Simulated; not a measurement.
# Ca2H2Br2, PBE: a self-consistent calculation at fixed positions

Program: an electronic-structure code (development build), plane waves with its own PAW datasets. The cell is a known structure type with other elements put in, then strained and with its atoms displaced. It was generated, and needn't be a real material.

## Input

Lengths are in Å, energies in eV and positions fractional. Keys for the starting density, mixing and convergence are left out.

```yaml
crystal:
  lattice:
    - [4.013753, 0.013234, 0.018929]
    - [0.013234, 3.917663, -0.033692]
    - [0.033724, -0.060025, 6.958208]
  atoms:
    - { symbol: Ca, position: [0.944108, 0.459195, 0.143949] }
    - { symbol: Ca, position: [0.592069, 0.09284, 0.810394] }
    - { symbol: H, position: [0.970872, 0.01487, 0.961376] }
    - { symbol: H, position: [0.488697, 0.563881, 0.008251] }
    - { symbol: Br, position: [0.005942, 0.523831, 0.666411] }
    - { symbol: Br, position: [0.50195, 0.035807, 0.344008] }
kpoints:
  mp_grid: { grid: [5, 5, 3], shift: [0.5, 0.5, 0.0] }
magnetization:
  spin_polarized: false
scf:
  occupations: { method: fermi_dirac }
  lower_state_search: "off"
hamiltonian:
  pseudopotentials: { kind: paw }
  xc: pbe
basis:
  ecutwfc: 420
```

## Result

- Free energy: -9238.5540 eV per cell, -1539.7590 eV per atom (its zero depends on the PAW datasets)
- Energy extrapolated to zero smearing: -9238.5540 eV per cell
- Valence electrons: 36
- k-points at the start of the run: 38
- Spin: not polarised

Electrons near each atom are the smooth valence density's integral over a sphere (radii in Å: Ca 1.40, H 0.66, Br 1.40). The spheres may overlap, only waves up to 11 Å⁻¹ are summed, and the values aren't ionic charges.

| Atom | Electrons |
|---|---|
| Ca 1 | 8.48 |
| Ca 2 | 8.61 |
| H 3 | 0.71 |
| H 4 | 0.67 |
| Br 5 | 6.19 |
| Br 6 | 6.13 |

Long-wave Fourier components of the smooth valence density, as its integral over the cell times exp(-iG·r), in electrons:

| h k l | d, Å | Re | Im |
|---|---|---|---|
| 0 0 1 | 6.957 | 4.19 | 1.63 |
| 1 0 0 | 4.013 | 0.66 | 6.20 |
| 0 1 0 | 3.917 | -0.88 | -5.56 |
| 1 0 1 | 3.491 | 0.49 | -0.20 |
| 0 0 2 | 3.479 | -7.55 | -1.22 |
| 1 0 -1 | 3.462 | 3.27 | 5.75 |
| 0 1 -1 | 3.439 | -2.78 | -5.58 |
| 0 1 1 | 3.388 | -1.05 | 1.97 |
| 1 1 0 | 2.813 | -9.85 | 2.72 |
| 1 -1 0 | 2.794 | -14.0 | -0.76 |
| 1 0 2 | 2.641 | 1.26 | -13.3 |
| 0 1 -2 | 2.624 | -3.08 | -9.19 |
| 1 0 -2 | 2.616 | 1.98 | 8.56 |
| 1 1 -1 | 2.613 | 6.73 | -2.08 |

This state isn't known to be the ground state.
